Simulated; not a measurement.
# KSb2O6, a composed functional: a self-consistent calculation at fixed positions

Program: an electronic-structure code (development build), plane waves with its own PAW datasets. The cell is a known structure type with other elements put in, at an estimated volume. It was generated, and needn't be a real material.

## Input

Lengths are in Å, energies in eV and positions fractional. Keys for the starting density, mixing and convergence are left out.

```yaml
crystal:
  lattice:
    - [2.616765, 4.532368, 0.0]
    - [-2.616765, 4.532368, 0.0]
    - [0.0, 0.0, 5.684098]
  atoms:
    - { symbol: K, position: [0.0, 0.0, 0.0] }
    - { symbol: Sb, position: [0.33333, 0.33334, 0.5] }
    - { symbol: Sb, position: [0.66667, 0.66666, 0.5] }
    - { symbol: O, position: [0.3875, 0.6125, 0.3159] }
    - { symbol: O, position: [0.0, 0.3875, 0.3159] }
    - { symbol: O, position: [0.6125, 0.0, 0.3159] }
    - { symbol: O, position: [0.0, 0.6125, 0.6841] }
    - { symbol: O, position: [0.6125, 0.3875, 0.6841] }
    - { symbol: O, position: [0.3875, 0.0, 0.6841] }
kpoints:
  mp_grid: { grid: [4, 4, 3], shift: [0.0, 0.0, 0.5] }
magnetization:
  spin_polarized: false
scf:
  occupations: { method: fermi_dirac }
  lower_state_search: "off"
hamiltonian:
  pseudopotentials: { kind: paw }
  xc:
    exchange: { pbe: { weight: 1.0, kappa: 0.703, mu: 0.2595 } }
    correlation: pbesol
basis:
  ecutwfc: 420
```

## Result

- Free energy: -18021.2957 eV per cell, -2002.3662 eV per atom (its zero depends on the PAW datasets)
- Energy extrapolated to zero smearing: -18021.1733 eV per cell
- Valence electrons: 75
- k-points at the start of the run: 9
- Spin: not polarised

Electrons near each atom are the smooth valence density's integral over a sphere (radii in Å: K 1.40, Sb 1.40, O 0.95). The spheres may overlap, only waves up to 11 Å⁻¹ are summed, and the values aren't ionic charges.

| Atom | Electrons |
|---|---|
| K 1 | 7.85 |
| Sb 2 | 14.46 |
| Sb 3 | 14.46 |
| O 4 | 5.79 |
| O 5 | 5.79 |
| O 6 | 5.79 |
| O 7 | 5.79 |
| O 8 | 5.79 |
| O 9 | 5.79 |

Long-wave Fourier components of the smooth valence density, as its integral over the cell times exp(-iG·r), in electrons:

| h k l | d, Å | Re | Im |
|---|---|---|---|
| 0 0 1 | 5.684 | -30.7 | 0.00 |
| 0 1 0 | 4.532 | -10.0 | 0.00 |
| 1 0 0 | 4.532 | -10.0 | 0.00 |
| 1 1 0 | 4.532 | -10.0 | 0.00 |
| 0 1 1 | 3.544 | 17.6 | 0.00 |
| 0 1 -1 | 3.544 | 17.6 | 0.00 |
| 1 0 1 | 3.544 | 17.6 | 0.00 |
| 1 0 -1 | 3.544 | 17.6 | 0.00 |
| 1 1 1 | 3.544 | 17.6 | 0.00 |
| 1 1 -1 | 3.544 | 17.6 | 0.00 |
| 0 0 2 | 2.842 | 4.01 | 0.00 |
| 1 2 0 | 2.617 | 8.82 | 0.00 |
| 1 -1 0 | 2.617 | 8.82 | 0.00 |
| 2 1 0 | 2.617 | 8.82 | 0.00 |

This state isn't known to be the ground state.
